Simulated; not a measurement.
# KBr, a composed functional: a self-consistent calculation at fixed positions

Program: an electronic-structure code (development build), plane waves with its own PAW datasets. The cell is a known structure type with other elements put in, then strained and with its atoms displaced. It was generated, and needn't be a real material.

## Input

Lengths are in Å, energies in eV and positions fractional. Keys for the starting density, mixing and convergence are left out.

```yaml
crystal:
  lattice:
    - [4.178444, -0.056402, -0.03658]
    - [-0.056402, 4.183581, 0.04047]
    - [-0.03658, 0.04047, 4.165609]
  atoms:
    - { symbol: K, position: [0.958494, 0.048828, 0.162008] }
    - { symbol: Br, position: [0.471247, 0.682413, 0.541298] }
kpoints:
  mp_grid: { grid: [3, 3, 3], shift: [0, 0, 0] }
magnetization:
  spin_polarized: false
scf:
  occupations: { method: fermi_dirac }
hamiltonian:
  pseudopotentials: { kind: paw }
  xc:
    exchange: pbe
    correlation: pbe
    exx: { coeff: 0.169, omega: 0.294 }
basis:
  ecutwfc: 420
```

## Result

The hybrid ran on the mesh above. Its free energy and density were then corrected to a 4×4×4 mesh, by adding the change that a PBE run showed between the two meshes.

- Free energy: -4326.0810 eV per cell, -2163.0405 eV per atom (its zero depends on the PAW datasets)
- Valence electrons: 16
- k-points at the start of the run: 14
- Spin: not polarised

Electrons near each atom are the smooth valence density's integral over a sphere (radii in Å: K 1.40, Br 1.40). The spheres may overlap, only waves up to 11 Å⁻¹ are summed, and the values aren't ionic charges.

| Atom | Electrons |
|---|---|
| K 1 | 7.83 |
| Br 2 | 6.12 |

Long-wave Fourier components of the smooth valence density, as its integral over the cell times exp(-iG·r), in electrons:

| h k l | d, Å | Re | Im |
|---|---|---|---|
| 0 1 0 | 4.182 | 4.19 | 2.31 |
| 1 0 0 | 4.177 | 1.59 | 0.81 |
| 0 0 1 | 4.165 | -1.13 | -4.25 |
| 1 -1 0 | 2.995 | 4.94 | 5.51 |
| 0 1 1 | 2.979 | 1.69 | -7.69 |
| 1 0 -1 | 2.975 | 4.02 | 6.00 |
| 1 0 1 | 2.924 | 6.32 | -3.60 |
| 0 1 -1 | 2.923 | 5.47 | 1.10 |
| 1 1 0 | 2.917 | 6.47 | -2.47 |
| 1 -1 -1 | 2.462 | -0.03 | 2.38 |
| 1 -1 1 | 2.402 | 2.85 | -3.12 |
| 1 1 1 | 2.390 | 1.38 | -1.98 |
| 1 1 -1 | 2.388 | 1.09 | 4.28 |
| 0 2 0 | 2.091 | 1.99 | -2.52 |

This state isn't known to be the ground state.
